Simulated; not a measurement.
# B2Yb2, PBE +U: a self-consistent calculation at fixed positions

Program: an electronic-structure code (development build), plane waves with its own PAW datasets. The cell is a known structure type with other elements put in, at an estimated volume. It was generated, and needn't be a real material.

## Input

Lengths are in Å, energies in eV and positions fractional. Keys for the starting density, mixing and convergence are left out.

```yaml
crystal:
  lattice:
    - [2.46034373, 2.46034373, 4.92068747]
    - [-2.46034373, 2.46034373, 0.0]
    - [2.46034373, 2.46034373, 0.0]
  atoms:
    - { symbol: B, position: [0.0, 0.5, 0.5], spin: 0.0 }
    - { symbol: B, position: [0.5, 0.0, 0.5], spin: 0.0 }
    - { symbol: Yb, position: [0.0, 0.0, 0.0], spin: 1.0 }
    - { symbol: Yb, position: [0.5, 0.5, 0.0], spin: 1.0 }
kpoints:
  mp_grid: { grid: [4, 5, 6], shift: [0.0, 0.0, 0.0] }
magnetization:
  spin_polarized: true
scf:
  occupations: { method: methfessel_paxton, width: 0.0426 }
hamiltonian:
  pseudopotentials: { kind: paw }
  xc: pbe
  hubbard:
    projectors: all-electron-ortho-atomic
    sites: [{ species: Yb, l: f, u_eff: 2.85 }]
basis:
  ecutwfc: 420
```

## Result

- Free energy: -27897.3974 eV per cell, -6974.3493 eV per atom (its zero depends on the PAW datasets)
- Energy extrapolated to zero smearing: -27897.3972 eV per cell
- Valence electrons: 54
- k-points at the start of the run: 42
- Spin: collinear
- Total spin moment of the cell: about -0.2 μB

Electrons near each atom are the smooth valence density's integral over a sphere (radii in Å: B 1.15, Yb 1.40). The spheres may overlap, only waves up to 11 Å⁻¹ are summed, and the values aren't ionic charges. The spin moments are the program's own, from other spheres that don't overlap.

| Atom | Electrons | Spin moment, μB |
|---|---|---|
| B 1 | 2.68 | -0.03 |
| B 2 | 2.68 | -0.03 |
| Yb 3 | 22.39 | -0.01 |
| Yb 4 | 22.39 | -0.01 |

Long-wave Fourier components of the smooth valence density, as its integral over the cell times exp(-iG·r), in electrons:

| h k l | d, Å | Re | Im |
|---|---|---|---|
| 1 -1 0 | 2.841 | 29.3 | 0.00 |
| 1 1 0 | 2.841 | 29.3 | 0.00 |
| 2 0 1 | 2.841 | 29.3 | 0.00 |
| 0 0 1 | 2.841 | 29.3 | 0.00 |
| 2 0 0 | 2.460 | 30.5 | 0.00 |
| 1 1 1 | 2.460 | 30.5 | 0.00 |
| 1 -1 1 | 2.460 | 30.5 | 0.00 |
| 1 -1 -1 | 1.740 | 20.4 | 0.00 |
| 3 1 1 | 1.740 | 20.5 | 0.00 |
| 3 -1 1 | 1.740 | 20.5 | 0.00 |
| 1 1 -1 | 1.740 | 20.4 | 0.00 |
| 0 2 0 | 1.740 | 20.4 | 0.00 |
| 2 0 2 | 1.740 | 20.5 | 0.00 |
| 3 -1 0 | 1.484 | 15.5 | 0.00 |

This state isn't known to be the ground state.
